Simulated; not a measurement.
# DyFe2, r2SCAN: a self-consistent calculation at fixed positions

Program: an electronic-structure code (development build), plane waves with its own PAW datasets. The system is an isolated atom, molecule or cluster in a periodic box.

## Input

Lengths are in Å, energies in eV and positions fractional. Keys for the starting density, mixing and convergence are left out.

```yaml
crystal:
  lattice:
    - [15.873206, 0.0, 0.0]
    - [0.0, 15.873206, 0.0]
    - [0.0, 0.0, 15.873206]
  atoms:
    - { symbol: Dy, position: [0.5, 0.5, 0.5] }
    - { symbol: Fe, position: [0.562506618, 0.608264711, 0.372373324] }
    - { symbol: Fe, position: [0.562506618, 0.608264711, 0.627626676] }
kpoints:
  mp_grid: { grid: [1, 1, 1], shift: [0.0, 0.0, 0.0] }
magnetization:
  spin_polarized: false
scf:
  occupations: { method: fermi_dirac }
  lower_state_search: standard
hamiltonian:
  pseudopotentials: { kind: paw }
  xc: r2scan
basis:
  ecutwfc: 500
```

## Result

- Free energy: -19570.0007 eV per cell, -6523.3336 eV per atom (its zero depends on the PAW datasets)
- Energy extrapolated to zero smearing: -19569.7073 eV per cell
- Valence electrons: 52
- k-points at the start of the run: 1
- Spin: not polarised

Electrons near each atom are the smooth valence density's integral over a sphere (radii in Å: Dy 1.40, Fe 1.40). The spheres may overlap, only waves up to 11 Å⁻¹ are summed, and the values aren't ionic charges.

| Atom | Electrons |
|---|---|
| Dy 1 | 17.82 |
| Fe 2 | 14.98 |
| Fe 3 | 14.98 |

Long-wave Fourier components of the smooth valence density, as its integral over the cell times exp(-iG·r), in electrons:

| h k l | d, Å | Re | Im |
|---|---|---|---|
| 0 0 1 | 15.873 | -41.4 | 0.00 |
| 0 1 0 | 15.873 | -44.1 | 20.1 |
| 1 0 0 | 15.873 | -48.7 | 12.2 |
| 0 1 1 | 11.224 | 35.8 | -13.9 |
| 0 1 -1 | 11.224 | 35.8 | -13.9 |
| 1 0 1 | 11.224 | 39.0 | -8.43 |
| 1 0 -1 | 11.224 | 39.0 | -8.43 |
| 1 1 0 | 11.224 | 34.0 | -27.7 |
| 1 -1 0 | 11.224 | 48.9 | 8.91 |
| 1 1 1 | 9.164 | -28.8 | 19.1 |
| 1 1 -1 | 9.164 | -28.8 | 19.1 |
| 1 -1 1 | 9.164 | -39.1 | -6.14 |
| 1 -1 -1 | 9.164 | -39.1 | -6.14 |
| 0 0 2 | 7.937 | 17.1 | 0.00 |

This state isn't known to be the ground state.
